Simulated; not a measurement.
# Bi4S3, PBE: a self-consistent calculation at fixed positions

Program: an electronic-structure code (development build), plane waves with its own PAW datasets. The cell is strained, with displaced atoms. It was generated, and needn't be a real material.

## Input

Lengths are in Å, energies in eV and positions fractional. Keys for the starting density, mixing and convergence are left out.

```yaml
crystal:
  lattice:
    - [1.990352, 3.448344, -0.001458]
    - [-1.992595, 3.449639, -0.001117]
    - [-0.000327, -2.304007, 12.539136]
  atoms:
    - { symbol: Bi, position: [0.098001, 0.202811, 0.435621] }
    - { symbol: Bi, position: [0.859372, 0.890739, 0.572875] }
    - { symbol: Bi, position: [0.26979, 0.274487, 0.863891] }
    - { symbol: Bi, position: [0.718749, 0.764205, 0.138201] }
    - { symbol: S, position: [0.037197, 0.927388, 0.980777] }
    - { symbol: S, position: [0.395186, 0.409338, 0.261932] }
    - { symbol: S, position: [0.626001, 0.456195, 0.724977] }
kpoints:
  mp_grid: { grid: [5, 5, 2], shift: [0.5, 0.5, 0.5] }
magnetization:
  spin_polarized: false
scf:
  occupations: { method: fermi_dirac }
  lower_state_search: "off"
hamiltonian:
  pseudopotentials: { kind: paw }
  xc: pbe
basis:
  ecutwfc: 420
```

## Result

- Free energy: -52291.8952 eV per cell, -7470.2707 eV per atom (its zero depends on the PAW datasets)
- Energy extrapolated to zero smearing: -52291.8554 eV per cell
- Valence electrons: 78
- k-points at the start of the run: 25
- Spin: not polarised

Electrons near each atom are the smooth valence density's integral over a sphere (radii in Å: Bi 1.40, S 1.32). The spheres may overlap, only waves up to 11 Å⁻¹ are summed, and the values aren't ionic charges.

| Atom | Electrons |
|---|---|
| Bi 1 | 12.95 |
| Bi 2 | 12.98 |
| Bi 3 | 12.76 |
| Bi 4 | 12.72 |
| S 5 | 5.37 |
| S 6 | 5.25 |
| S 7 | 5.30 |

Long-wave Fourier components of the smooth valence density, as its integral over the cell times exp(-iG·r), in electrons:

| h k l | d, Å | Re | Im |
|---|---|---|---|
| 0 0 1 | 12.538 | -3.10 | 1.22 |
| 0 0 2 | 6.269 | 7.78 | -0.42 |
| 0 0 3 | 4.179 | -17.0 | 2.46 |
| 0 1 0 | 3.436 | 6.14 | -4.00 |
| 1 1 -1 | 3.435 | -0.69 | -1.96 |
| 1 0 0 | 3.434 | 8.52 | 1.24 |
| 0 1 -1 | 3.394 | -11.9 | 3.94 |
| 1 0 -1 | 3.392 | -14.1 | -3.29 |
| 1 1 0 | 3.392 | -13.2 | 3.97 |
| 1 1 -2 | 3.239 | -8.34 | 0.37 |
| 0 1 1 | 3.239 | 0.85 | 4.55 |
| 1 0 1 | 3.237 | -5.69 | -1.66 |
| 0 1 -2 | 3.136 | -12.6 | 5.12 |
| 1 0 -2 | 3.135 | -10.5 | -2.66 |

This state isn't known to be the ground state.
